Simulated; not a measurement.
# O8Zn2Ag4Fe2, PBE: a self-consistent calculation at fixed positions

Program: an electronic-structure code (development build), plane waves with its own PAW datasets. The cell is a known structure type with other elements put in, then strained and with its atoms displaced. It was generated, and needn't be a real material.

## Input

Lengths are in Å, energies in eV and positions fractional. Keys for the starting density, mixing and convergence are left out.

```yaml
crystal:
  lattice:
    - [6.825595, 0.013793, 0.011406]
    - [0.010858, 5.403791, -0.007088]
    - [0.03142, -0.006904, 5.269889]
  atoms:
    - { symbol: O, position: [0.263322, 0.785701, 0.351168] }
    - { symbol: O, position: [0.782126, 0.251711, 0.843647] }
    - { symbol: Zn, position: [0.009329, 0.199449, 0.000936] }
    - { symbol: Zn, position: [0.498391, 0.834278, 0.484634] }
    - { symbol: O, position: [0.760107, 0.677342, 0.429043] }
    - { symbol: O, position: [0.233472, 0.347131, 0.897386] }
    - { symbol: O, position: [0.51994, 0.120263, 0.403063] }
    - { symbol: O, position: [0.050187, 0.916721, 0.901274] }
    - { symbol: Ag, position: [0.753567, 0.682, 0.044822] }
    - { symbol: Ag, position: [0.252456, 0.3109, 0.513608] }
    - { symbol: Fe, position: [0.237221, 0.690764, 0.032934] }
    - { symbol: Fe, position: [0.751095, 0.32265, 0.505331] }
    - { symbol: O, position: [0.908094, 0.145797, 0.352474] }
    - { symbol: O, position: [0.423778, 0.828544, 0.856781] }
    - { symbol: Ag, position: [0.483328, 0.188543, 0.019188] }
    - { symbol: Ag, position: [0.982934, 0.826971, 0.502054] }
kpoints:
  mp_grid: { grid: [3, 4, 4], shift: [0.0, 0.0, 0.5] }
magnetization:
  spin_polarized: false
scf:
  occupations: { method: fermi_dirac }
  lower_state_search: "off"
hamiltonian:
  pseudopotentials: { kind: paw }
  xc: pbe
basis:
  ecutwfc: 420
```

## Result

- Free energy: -50483.1498 eV per cell, -3155.1969 eV per atom (its zero depends on the PAW datasets)
- Energy extrapolated to zero smearing: -50482.9504 eV per cell
- Valence electrons: 180
- k-points at the start of the run: 24
- Spin: not polarised

Electrons near each atom are the smooth valence density's integral over a sphere (radii in Å: O 0.95, Zn 1.40, Ag 1.40, Fe 1.40). The spheres may overlap, only waves up to 11 Å⁻¹ are summed, and the values aren't ionic charges.

| Atom | Electrons |
|---|---|
| O 1 | 5.76 |
| O 2 | 5.68 |
| Zn 3 | 13.35 |
| Zn 4 | 13.11 |
| O 5 | 5.84 |
| O 6 | 5.75 |
| O 7 | 5.84 |
| O 8 | 5.79 |
| Ag 9 | 18.04 |
| Ag 10 | 18.12 |
| Fe 11 | 16.86 |
| Fe 12 | 16.94 |
| O 13 | 5.81 |
| O 14 | 5.66 |
| Ag 15 | 18.33 |
| Ag 16 | 18.89 |

Long-wave Fourier components of the smooth valence density, as its integral over the cell times exp(-iG·r), in electrons:

| h k l | d, Å | Re | Im |
|---|---|---|---|
| 1 0 0 | 6.825 | 2.43 | -1.33 |
| 0 1 0 | 5.404 | 8.47 | -1.70 |
| 0 0 1 | 5.270 | -1.50 | -7.27 |
| 1 1 0 | 4.245 | -1.08 | 5.54 |
| 1 -1 0 | 4.228 | -0.17 | -10.7 |
| 1 0 1 | 4.187 | -0.88 | -4.96 |
| 1 0 -1 | 4.156 | -9.94 | -10.4 |
| 0 1 -1 | 3.778 | -12.1 | 3.84 |
| 0 1 1 | 3.768 | 5.80 | 2.01 |
| 2 0 0 | 3.413 | -12.1 | 10.7 |
| 1 1 1 | 3.310 | 1.07 | 0.26 |
| 1 -1 1 | 3.309 | -6.10 | 2.27 |
| 1 1 -1 | 3.302 | -1.53 | -4.18 |
| 1 -1 -1 | 3.287 | 1.55 | -0.86 |

This state isn't known to be the ground state.
